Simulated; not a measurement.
# AuHSiGa, a composed functional: a self-consistent calculation at fixed positions

Program: an electronic-structure code (development build), plane waves with its own PAW datasets. The cell is a known structure type with other elements put in, then strained and with its atoms displaced. It was generated, and needn't be a real material.

## Input

Lengths are in Å, energies in eV and positions fractional. Keys for the starting density, mixing and convergence are left out.

```yaml
crystal:
  lattice:
    - [3.830838, -0.020412, 0.029475]
    - [-1.933096, 3.33098, 0.002709]
    - [0.036113, 0.024682, 4.648952]
  atoms:
    - { symbol: Au, position: [0.014537, 0.045122, 0.010359] }
    - { symbol: H, position: [0.697634, 0.327052, 0.890525] }
    - { symbol: Si, position: [0.319718, 0.656213, 0.456113] }
    - { symbol: Ga, position: [0.633712, 0.314408, 0.548122] }
kpoints:
  mp_grid: { grid: [5, 5, 4], shift: [0.5, 0.5, 0.5] }
magnetization:
  spin_polarized: false
scf:
  occupations: { method: cold, width: 0.0177 }
  lower_state_search: "off"
hamiltonian:
  pseudopotentials: { kind: paw }
  xc:
    exchange: { pbe: { weight: 1.0, kappa: 0.643, mu: 0.131 } }
    correlation: { pbe: { weight: 1.0, beta: 0.0889 } }
basis:
  ecutwfc: 420
```

## Result

- Free energy: -17355.3106 eV per cell, -4338.8276 eV per atom (its zero depends on the PAW datasets)
- Energy extrapolated to zero smearing: -17355.3106 eV per cell
- Valence electrons: 37
- k-points at the start of the run: 50
- Spin: not polarised

Electrons near each atom are the smooth valence density's integral over a sphere (radii in Å: Au 1.40, H 0.66, Si 1.40, Ga 1.40). The spheres may overlap, only waves up to 11 Å⁻¹ are summed, and the values aren't ionic charges.

| Atom | Electrons |
|---|---|
| Au 1 | 17.65 |
| H 2 | 0.60 |
| Si 3 | 3.47 |
| Ga 4 | 12.70 |

Long-wave Fourier components of the smooth valence density, as its integral over the cell times exp(-iG·r), in electrons:

| h k l | d, Å | Re | Im |
|---|---|---|---|
| 0 0 1 | 4.648 | 3.24 | 2.14 |
| 1 -1 0 | 3.334 | 7.31 | -5.59 |
| 0 1 0 | 3.321 | 7.36 | -11.8 |
| 1 0 0 | 3.303 | 5.44 | 5.40 |
| 1 -1 1 | 2.720 | 16.8 | 6.61 |
| 1 0 1 | 2.716 | 13.7 | -8.45 |
| 0 1 1 | 2.716 | 16.2 | 1.82 |
| 1 -1 -1 | 2.699 | 11.0 | 10.4 |
| 0 1 -1 | 2.688 | 10.9 | 5.31 |
| 1 0 -1 | 2.669 | 18.3 | -3.56 |
| 0 0 2 | 2.324 | 15.7 | -4.90 |
| 1 -2 0 | 1.926 | 12.7 | 2.73 |
| 1 0 2 | 1.918 | 5.11 | 5.07 |
| 2 -1 0 | 1.915 | 13.1 | 2.42 |

This state isn't known to be the ground state.
